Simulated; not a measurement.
# Fe2S4, a composed functional: a self-consistent calculation at fixed positions

Program: an electronic-structure code (development build), plane waves with its own PAW datasets. The cell is disordered. It was generated, and needn't be a real material.

## Input

Lengths are in Å, energies in eV and positions fractional. Keys for the starting density, mixing and convergence are left out.

```yaml
crystal:
  lattice:
    - [4.605768, 0.048856, 0.560966]
    - [0.262795, 4.352309, -0.601568]
    - [0.151622, -0.487406, 4.277211]
  atoms:
    - { symbol: Fe, position: [0.354046, 0.728861, 0.892585] }
    - { symbol: Fe, position: [0.770924, 0.295608, 0.550626] }
    - { symbol: S, position: [0.866345, 0.849727, 0.767715] }
    - { symbol: S, position: [0.278265, 0.109325, 0.564337] }
    - { symbol: S, position: [0.484717, 0.268145, 0.101294] }
    - { symbol: S, position: [0.904694, 0.520571, 0.094246] }
kpoints:
  mp_grid: { grid: [4, 4, 5], shift: [0.0, 0.5, 0.0] }
magnetization:
  spin_polarized: false
scf:
  occupations: { method: fermi_dirac }
  lower_state_search: "off"
hamiltonian:
  pseudopotentials: { kind: paw }
  xc: { exchange: { b88: 0.4, rpw86: 0.6 }, correlation: pbesol }
basis:
  ecutwfc: 420
```

## Result

- Free energy: -12659.7196 eV per cell, -2109.9533 eV per atom (its zero depends on the PAW datasets)
- Energy extrapolated to zero smearing: -12659.5878 eV per cell
- Valence electrons: 56
- k-points at the start of the run: 40
- Spin: not polarised

Electrons near each atom are the smooth valence density's integral over a sphere (radii in Å: Fe 1.40, S 1.32). The spheres may overlap, only waves up to 11 Å⁻¹ are summed, and the values aren't ionic charges.

| Atom | Electrons |
|---|---|
| Fe 1 | 15.68 |
| Fe 2 | 15.86 |
| S 3 | 5.53 |
| S 4 | 5.42 |
| S 5 | 5.52 |
| S 6 | 5.51 |

Long-wave Fourier components of the smooth valence density, as its integral over the cell times exp(-iG·r), in electrons:

| h k l | d, Å | Re | Im |
|---|---|---|---|
| 1 0 0 | 4.564 | -5.16 | 3.64 |
| 0 1 0 | 4.248 | -4.55 | -2.22 |
| 0 0 1 | 4.113 | 0.87 | 13.2 |
| 0 1 -1 | 3.428 | 4.39 | 18.0 |
| 1 0 1 | 3.357 | -4.91 | -16.7 |
| 1 1 0 | 3.268 | 15.9 | -8.30 |
| 1 -1 0 | 2.972 | -16.9 | -0.26 |
| 1 -1 1 | 2.834 | -3.06 | 1.59 |
| 1 0 -1 | 2.823 | -8.12 | -12.0 |
| 1 1 -1 | 2.657 | -6.03 | -6.48 |
| 0 1 1 | 2.636 | -6.83 | 18.9 |
| 1 1 1 | 2.471 | 1.78 | 10.3 |
| 2 0 0 | 2.282 | -11.2 | 15.0 |
| 2 0 1 | 2.160 | 1.92 | -0.22 |

This state isn't known to be the ground state.
